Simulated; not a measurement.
# KF3Co, a composed functional: a self-consistent calculation at fixed positions

Program: an electronic-structure code (development build), plane waves with its own PAW datasets. The cell is strained, with displaced atoms. It was generated, and needn't be a real material.

## Input

Lengths are in Å, energies in eV and positions fractional. Keys for the starting density, mixing and convergence are left out.

```yaml
crystal:
  lattice:
    - [4.031955, 0.000343, -0.000397]
    - [0.000343, 4.032511, 0.000742]
    - [-0.000397, 0.000742, 4.031803]
  atoms:
    - { symbol: K, position: [0.007643, 0.009712, 0.982169] }
    - { symbol: F, position: [0.002405, 0.502552, 0.507579] }
    - { symbol: F, position: [0.496768, 0.990664, 0.50647] }
    - { symbol: F, position: [0.509621, 0.51627, 0.011979] }
    - { symbol: Co, position: [0.503359, 0.500345, 0.515749] }
kpoints:
  mp_grid: { grid: [3, 3, 3], shift: [0, 0, 0] }
magnetization:
  spin_polarized: false
scf:
  occupations: { method: gaussian, width: 0.0157 }
hamiltonian:
  pseudopotentials: { kind: paw }
  xc:
    exchange: pbe
    correlation: pbe
    exx: { coeff: 0.39, omega: 0.317 }
basis:
  ecutwfc: 420
```

## Result

The hybrid ran on the mesh above. Its free energy and density were then corrected to a 5×5×5 mesh, by adding the change that a PBE run showed between the two meshes.

- Free energy: -9088.9381 eV per cell, -1817.7876 eV per atom (its zero depends on the PAW datasets)
- Valence electrons: 47
- k-points at the start of the run: 14
- Spin: not polarised

Electrons near each atom are the smooth valence density's integral over a sphere (radii in Å: K 1.40, F 0.96, Co 1.39). The spheres may overlap, only waves up to 11 Å⁻¹ are summed, and the values aren't ionic charges.

| Atom | Electrons |
|---|---|
| K 1 | 7.80 |
| F 2 | 6.78 |
| F 3 | 6.79 |
| F 4 | 6.78 |
| Co 5 | 16.60 |

Long-wave Fourier components of the smooth valence density, as its integral over the cell times exp(-iG·r), in electrons:

| h k l | d, Å | Re | Im |
|---|---|---|---|
| 0 1 0 | 4.032 | -14.0 | 0.76 |
| 1 0 0 | 4.032 | -13.9 | 0.15 |
| 0 0 1 | 4.032 | -13.9 | 2.17 |
| 0 1 1 | 2.852 | 11.6 | -0.48 |
| 1 1 0 | 2.852 | 11.5 | -1.94 |
| 1 0 -1 | 2.851 | 11.4 | 0.25 |
| 1 -1 0 | 2.851 | 11.6 | 0.26 |
| 1 0 1 | 2.851 | 11.5 | -0.18 |
| 0 1 -1 | 2.851 | 11.5 | 0.13 |
| 1 -1 -1 | 2.328 | 6.92 | -0.47 |
| 1 1 1 | 2.328 | 6.87 | 0.05 |
| 1 1 -1 | 2.328 | 6.82 | -1.42 |
| 1 -1 1 | 2.327 | 6.95 | 1.00 |
| 0 2 0 | 2.016 | 24.8 | -0.87 |

This state isn't known to be the ground state.
